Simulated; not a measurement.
# N4Be4Ca2, revPBE: a self-consistent calculation at fixed positions

Program: an electronic-structure code (development build), plane waves with its own PAW datasets. The cell matches entry 1535033 of the Crystallography Open Database, at 0.994 times its volume per atom.

## Input

Lengths are in Å, energies in eV and positions fractional. Keys for the starting density, mixing and convergence are left out.

```yaml
crystal:
  lattice:
    - [-2.774959, 2.774959, 3.432686]
    - [2.774959, -2.774959, 3.432686]
    - [2.774959, 2.774959, -3.432686]
  atoms:
    - { symbol: "N", position: [0.3312, 0.8312, 0.1624] }
    - { symbol: "N", position: [0.8312, 0.6688, 0.5] }
    - { symbol: "N", position: [0.6688, 0.1688, 0.8376] }
    - { symbol: "N", position: [0.1688, 0.3312, 0.5] }
    - { symbol: Be, position: [0.8794, 0.3794, 0.2588] }
    - { symbol: Be, position: [0.3794, 0.1206, 0.5] }
    - { symbol: Be, position: [0.1206, 0.6206, 0.7412] }
    - { symbol: Be, position: [0.6206, 0.8794, 0.5] }
    - { symbol: Ca, position: [0.25, 0.25, 0.0] }
    - { symbol: Ca, position: [0.75, 0.75, 0.0] }
kpoints:
  mp_grid: { grid: [4, 4, 5], shift: [0.5, 0.5, 0.0] }
magnetization:
  spin_polarized: false
scf:
  occupations: { method: fermi_dirac }
  lower_state_search: "off"
hamiltonian:
  pseudopotentials: { kind: paw }
  xc: revpbe
basis:
  ecutwfc: 420
```

## Result

- Free energy: -5564.5093 eV per cell, -556.4509 eV per atom (its zero depends on the PAW datasets)
- Energy extrapolated to zero smearing: -5564.5093 eV per cell
- Valence electrons: 48
- k-points at the start of the run: 26
- Spin: not polarised

Electrons near each atom are the smooth valence density's integral over a sphere (radii in Å: N 1.02, Be 1.31, Ca 1.40). The spheres may overlap, only waves up to 11 Å⁻¹ are summed, and the values aren't ionic charges.

| Atom | Electrons |
|---|---|
| N 1 | 5.09 |
| N 2 | 5.09 |
| N 3 | 5.09 |
| N 4 | 5.09 |
| Be 5 | 3.97 |
| Be 6 | 3.97 |
| Be 7 | 3.97 |
| Be 8 | 3.97 |
| Ca 9 | 8.54 |
| Ca 10 | 8.54 |

Long-wave Fourier components of the smooth valence density, as its integral over the cell times exp(-iG·r), in electrons:

| h k l | d, Å | Re | Im |
|---|---|---|---|
| 1 -1 0 | 3.924 | 7.71 | 0.00 |
| 0 0 1 | 3.924 | 7.71 | 0.00 |
| 1 1 -1 | 3.433 | 6.36 | 0.00 |
| 1 -1 1 | 2.775 | 3.71 | 0.00 |
| 1 -1 -1 | 2.775 | 3.71 | 0.00 |
| 0 2 -1 | 2.584 | -13.6 | 0.00 |
| 1 1 0 | 2.584 | -13.6 | 0.00 |
| 1 1 -2 | 2.584 | -13.6 | 0.00 |
| 2 0 -1 | 2.584 | -13.6 | 0.00 |
| 1 -2 0 | 2.334 | -7.43 | 0.00 |
| 1 -2 1 | 2.334 | 7.43 | 0.00 |
| 0 1 1 | 2.334 | 7.43 | 0.00 |
| 0 1 -2 | 2.334 | -7.43 | 0.00 |
| 1 0 1 | 2.334 | -7.43 | 0.00 |

This state isn't known to be the ground state.
